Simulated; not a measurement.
# Al2O2Cl2, r2SCAN: a self-consistent calculation at fixed positions

Program: an electronic-structure code (development build), plane waves with its own PAW datasets. The cell matches entry 9009194 of the Crystallography Open Database, at 0.984 times its volume per atom.

## Input

Lengths are in Å, energies in eV and positions fractional. Keys for the starting density, mixing and convergence are left out.

```yaml
crystal:
  lattice:
    - [3.600996, 0.0, 0.0]
    - [0.0, 3.591049, 0.0]
    - [0.0, 0.0, 7.629735]
  atoms:
    - { symbol: Al, position: [0.0, 0.5, 0.07] }
    - { symbol: Al, position: [0.5, 0.0, 0.93] }
    - { symbol: O, position: [0.0, 0.0, 0.94] }
    - { symbol: O, position: [0.5, 0.5, 0.06] }
    - { symbol: Cl, position: [0.0, 0.0, 0.3] }
    - { symbol: Cl, position: [0.5, 0.5, 0.7] }
kpoints:
  mp_grid: { grid: [5, 5, 3], shift: [0.0, 0.0, 0.5] }
magnetization:
  spin_polarized: false
scf:
  occupations: { method: fermi_dirac, width: 0.0927 }
  lower_state_search: "off"
hamiltonian:
  pseudopotentials: { kind: paw }
  xc: r2scan
basis:
  ecutwfc: 500
```

## Result

- Free energy: -4393.7313 eV per cell, -732.2885 eV per atom (its zero depends on the PAW datasets)
- Energy extrapolated to zero smearing: -4393.7313 eV per cell
- Valence electrons: 32
- k-points at the start of the run: 18
- Spin: not polarised

Electrons near each atom are the smooth valence density's integral over a sphere (radii in Å: Al 1.40, O 0.95, Cl 1.28). The spheres may overlap, only waves up to 11 Å⁻¹ are summed, and the values aren't ionic charges.

| Atom | Electrons |
|---|---|
| Al 1 | 3.23 |
| Al 2 | 3.23 |
| O 3 | 5.92 |
| O 4 | 5.92 |
| Cl 5 | 6.25 |
| Cl 6 | 6.25 |

Long-wave Fourier components of the smooth valence density, as the integral over the cell of the density times exp(-iG·r), in electrons:

| h k l | d, Å | Re | Im |
|---|---|---|---|
| 0 0 1 | 7.630 | 10.6 | 0.00 |
| 0 0 2 | 3.815 | 0.94 | 0.00 |
| 1 0 1 | 3.256 | 0.00 | -4.38 |
| 1 0 -1 | 3.256 | 0.00 | 4.38 |
| 0 1 1 | 3.249 | 0.00 | -3.55 |
| 0 1 -1 | 3.249 | 0.00 | 3.55 |
| 1 0 2 | 2.619 | 0.00 | 8.42 |
| 1 0 -2 | 2.619 | 0.00 | -8.42 |
| 0 1 2 | 2.615 | 0.00 | 9.14 |
| 0 1 -2 | 2.615 | 0.00 | -9.14 |
| 0 0 3 | 2.543 | 7.68 | 0.00 |
| 1 1 0 | 2.543 | 13.3 | 0.00 |
| 1 -1 0 | 2.543 | 13.3 | 0.00 |
| 1 1 1 | 2.412 | 5.74 | 0.00 |

This state isn't known to be the ground state.
